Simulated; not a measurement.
# Cu2C2O6, RPBE: a self-consistent calculation at fixed positions

Program: an electronic-structure code (development build), plane waves with its own PAW datasets. The cell is strained, with displaced atoms. It was generated, and needn't be a real material.

## Input

Lengths are in Å, energies in eV and positions fractional. Keys for the starting density, mixing and convergence are left out.

```yaml
crystal:
  lattice:
    - [4.797756, -0.015925, -0.011923]
    - [-2.412669, 4.174143, 0.012941]
    - [-0.003634, -2.76878, 5.182077]
  atoms:
    - { symbol: Cu, position: [0.004291, 0.002464, 0.004212] }
    - { symbol: Cu, position: [0.501753, 0.008783, 0.499357] }
    - { symbol: C, position: [0.23857, 0.492282, 0.746794] }
    - { symbol: C, position: [0.756891, 0.500071, 0.254545] }
    - { symbol: O, position: [0.521959, 0.500659, 0.743879] }
    - { symbol: O, position: [0.254978, 0.759669, 0.757003] }
    - { symbol: O, position: [0.985192, 0.241574, 0.753356] }
    - { symbol: O, position: [0.483808, 0.502815, 0.251544] }
    - { symbol: O, position: [0.751445, 0.229936, 0.245525] }
    - { symbol: O, position: [0.026986, 0.769389, 0.252081] }
kpoints:
  mp_grid: { grid: [5, 5, 4], shift: [0.5, 0.0, 0.0] }
magnetization:
  spin_polarized: false
scf:
  occupations: { method: gaussian, width: 0.0529 }
  lower_state_search: "off"
hamiltonian:
  pseudopotentials: { kind: paw }
  xc: rpbe
basis:
  ecutwfc: 420
```

## Result

- Free energy: -17174.8585 eV per cell, -1717.4858 eV per atom (its zero depends on the PAW datasets)
- Energy extrapolated to zero smearing: -17174.8542 eV per cell
- Valence electrons: 82
- k-points at the start of the run: 51
- Spin: not polarised

Electrons near each atom are the smooth valence density's integral over a sphere (radii in Å: Cu 1.40, C 1.06, O 0.95). The spheres may overlap, only waves up to 11 Å⁻¹ are summed, and the values aren't ionic charges.

| Atom | Electrons |
|---|---|
| Cu 1 | 18.17 |
| Cu 2 | 18.20 |
| C 3 | 6.29 |
| C 4 | 5.88 |
| O 5 | 5.85 |
| O 6 | 6.01 |
| O 7 | 6.02 |
| O 8 | 5.87 |
| O 9 | 5.95 |
| O 10 | 5.90 |

Long-wave Fourier components of the smooth valence density, as its integral over the cell times exp(-iG·r), in electrons:

| h k l | d, Å | Re | Im |
|---|---|---|---|
| 0 0 1 | 5.187 | 0.02 | -0.51 |
| 1 -1 0 | 4.034 | -0.62 | -0.43 |
| 0 1 -1 | 4.021 | 0.22 | 1.73 |
| 1 0 0 | 4.003 | 0.14 | -0.46 |
| 0 1 0 | 3.678 | 18.2 | -1.10 |
| 1 -1 1 | 3.666 | 17.9 | 0.41 |
| 1 0 -1 | 3.663 | 19.2 | -0.28 |
| 1 -1 -1 | 2.853 | 38.3 | 0.96 |
| 0 1 -2 | 2.838 | 39.4 | -0.59 |
| 1 0 1 | 2.833 | 38.5 | -0.98 |
| 0 0 2 | 2.593 | -0.40 | -0.41 |
| 0 1 1 | 2.497 | 0.41 | -0.47 |
| 1 0 -2 | 2.492 | -0.59 | 0.29 |
| 1 -1 2 | 2.487 | 0.59 | -2.29 |

This state isn't known to be the ground state.
